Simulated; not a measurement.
# Bi2Fe2O6, PBE: a self-consistent calculation at fixed positions

Program: an electronic-structure code (development build), plane waves with its own PAW datasets. The cell matches entry 2102917 of the Crystallography Open Database, at 1.004 times its volume per atom.

## Input

Lengths are in Å, energies in eV and positions fractional. Keys for the starting density, mixing and convergence are left out.

```yaml
crystal:
  lattice:
    - [2.80923724, 1.62191377, 4.66283439]
    - [-2.80923724, 1.62191377, 4.66283439]
    - [0.0, -3.24381753, 4.66283439]
  atoms:
    - { symbol: Bi, position: [0.0, 0.0, 0.0] }
    - { symbol: Bi, position: [0.5, 0.5, 0.5] }
    - { symbol: Fe, position: [0.22236, 0.22236, 0.22236] }
    - { symbol: Fe, position: [0.72236, 0.72236, 0.72236] }
    - { symbol: O, position: [0.40324, 0.52224, 0.93754] }
    - { symbol: O, position: [0.93754, 0.40324, 0.52224] }
    - { symbol: O, position: [0.52224, 0.93754, 0.40324] }
    - { symbol: O, position: [0.43754, 0.02224, 0.90324] }
    - { symbol: O, position: [0.02224, 0.90324, 0.43754] }
    - { symbol: O, position: [0.90324, 0.43754, 0.02224] }
  symmetry: { detect: false, time_reversal: true }
kpoints:
  mp_grid: { grid: [4, 4, 4], shift: [0.5, 0.5, 0.5] }
magnetization:
  spin_polarized: true
scf:
  occupations: { method: fermi_dirac }
  lower_state_search: "off"
hamiltonian:
  pseudopotentials: { kind: paw }
  xc: pbe
basis:
  ecutwfc: 420
```

## Result

- Free energy: -37155.9500 eV per cell, -3715.5950 eV per atom (its zero depends on the PAW datasets)
- Energy extrapolated to zero smearing: -37155.9462 eV per cell
- Valence electrons: 98
- k-points at the start of the run: 32
- Spin: collinear
- Total spin moment of the cell: about 0.0 μB

Electrons near each atom are the smooth valence density's integral over a sphere (radii in Å: Bi 1.40, Fe 1.40, O 0.95). The spheres may overlap, only waves up to 11 Å⁻¹ are summed, and the values aren't ionic charges. The spin moments are the program's own, from other spheres that don't overlap.

| Atom | Electrons | Spin moment, μB |
|---|---|---|
| Bi 1 | 12.59 | 0.00 |
| Bi 2 | 12.59 | 0.00 |
| Fe 3 | 15.84 | -3.49 |
| Fe 4 | 15.84 | 3.49 |
| O 5 | 5.65 | -0.07 |
| O 6 | 5.65 | -0.07 |
| O 7 | 5.65 | -0.07 |
| O 8 | 5.65 | 0.07 |
| O 9 | 5.65 | 0.07 |
| O 10 | 5.65 | 0.07 |

Long-wave Fourier components of the smooth valence density, as its integral over the cell times exp(-iG·r), in electrons:

| h k l | d, Å | Re | Im |
|---|---|---|---|
| 0 1 1 | 3.994 | -10.5 | -15.3 |
| 1 0 1 | 3.994 | -10.5 | -15.3 |
| 1 1 0 | 3.994 | -10.5 | -15.3 |
| 1 2 1 | 2.840 | 26.8 | 7.95 |
| 2 1 1 | 2.840 | 26.8 | 7.95 |
| 1 1 2 | 2.840 | 26.8 | 7.95 |
| 1 -1 0 | 2.809 | 26.7 | 0.00 |
| 0 1 -1 | 2.809 | 26.7 | 0.00 |
| 1 0 -1 | 2.809 | 26.7 | 0.00 |
| 0 2 1 | 2.406 | 8.04 | -6.85 |
| 2 0 1 | 2.406 | -8.04 | 6.85 |
| 1 2 0 | 2.406 | -8.04 | 6.85 |
| 2 1 0 | 2.406 | 8.04 | -6.85 |
| 0 1 2 | 2.406 | -8.04 | 6.85 |

This state isn't known to be the ground state.
